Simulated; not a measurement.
# AgZn, a composed functional: a self-consistent calculation at fixed positions

Program: an electronic-structure code (development build), plane waves with its own PAW datasets. The cell is a known structure type with other elements put in, at an estimated volume. It was generated, and needn't be a real material.

## Input

Lengths are in Å, energies in eV and positions fractional. Keys for the starting density, mixing and convergence are left out.

```yaml
crystal:
  lattice:
    - [3.025619, 0.0, 0.0]
    - [0.0, 3.025619, 0.0]
    - [0.0, 0.0, 3.025619]
  atoms:
    - { symbol: Ag, position: [0.0, 0.0, 0.0] }
    - { symbol: Zn, position: [0.5, 0.5, 0.5] }
kpoints:
  mp_grid: { grid: [6, 6, 6], shift: [0.5, 0.5, 0.5] }
magnetization:
  spin_polarized: false
scf:
  occupations: { method: fermi_dirac, width: 0.064 }
  lower_state_search: "off"
hamiltonian:
  pseudopotentials: { kind: paw }
  xc: { exchange: rpbe, correlation: lda }
basis:
  ecutwfc: 420
```

## Result

- Free energy: -11008.6346 eV per cell, -5504.3173 eV per atom (its zero depends on the PAW datasets)
- Energy extrapolated to zero smearing: -11008.6314 eV per cell
- Valence electrons: 31
- k-points at the start of the run: 10
- Spin: not polarised

Electrons near each atom are the smooth valence density's integral over a sphere (radii in Å: Ag 1.40, Zn 1.40). The spheres may overlap, only waves up to 11 Å⁻¹ are summed, and the values aren't ionic charges.

| Atom | Electrons |
|---|---|
| Ag 1 | 18.48 |
| Zn 2 | 11.55 |

Long-wave Fourier components of the smooth valence density, as its integral over the cell times exp(-iG·r), in electrons:

| h k l | d, Å | Re | Im |
|---|---|---|---|
| 0 0 1 | 3.026 | 4.24 | 0.00 |
| 0 1 0 | 3.026 | 4.24 | 0.00 |
| 1 0 0 | 3.026 | 4.24 | 0.00 |
| 0 1 1 | 2.139 | 15.8 | 0.00 |
| 0 1 -1 | 2.139 | 15.8 | 0.00 |
| 1 0 1 | 2.139 | 15.8 | 0.00 |
| 1 0 -1 | 2.139 | 15.8 | 0.00 |
| 1 1 0 | 2.139 | 15.8 | 0.00 |
| 1 -1 0 | 2.139 | 15.8 | 0.00 |
| 1 1 1 | 1.747 | 1.12 | 0.00 |
| 1 1 -1 | 1.747 | 1.12 | 0.00 |
| 1 -1 1 | 1.747 | 1.12 | 0.00 |
| 1 -1 -1 | 1.747 | 1.12 | 0.00 |
| 0 0 2 | 1.513 | 10.0 | 0.00 |

This state isn't known to be the ground state.
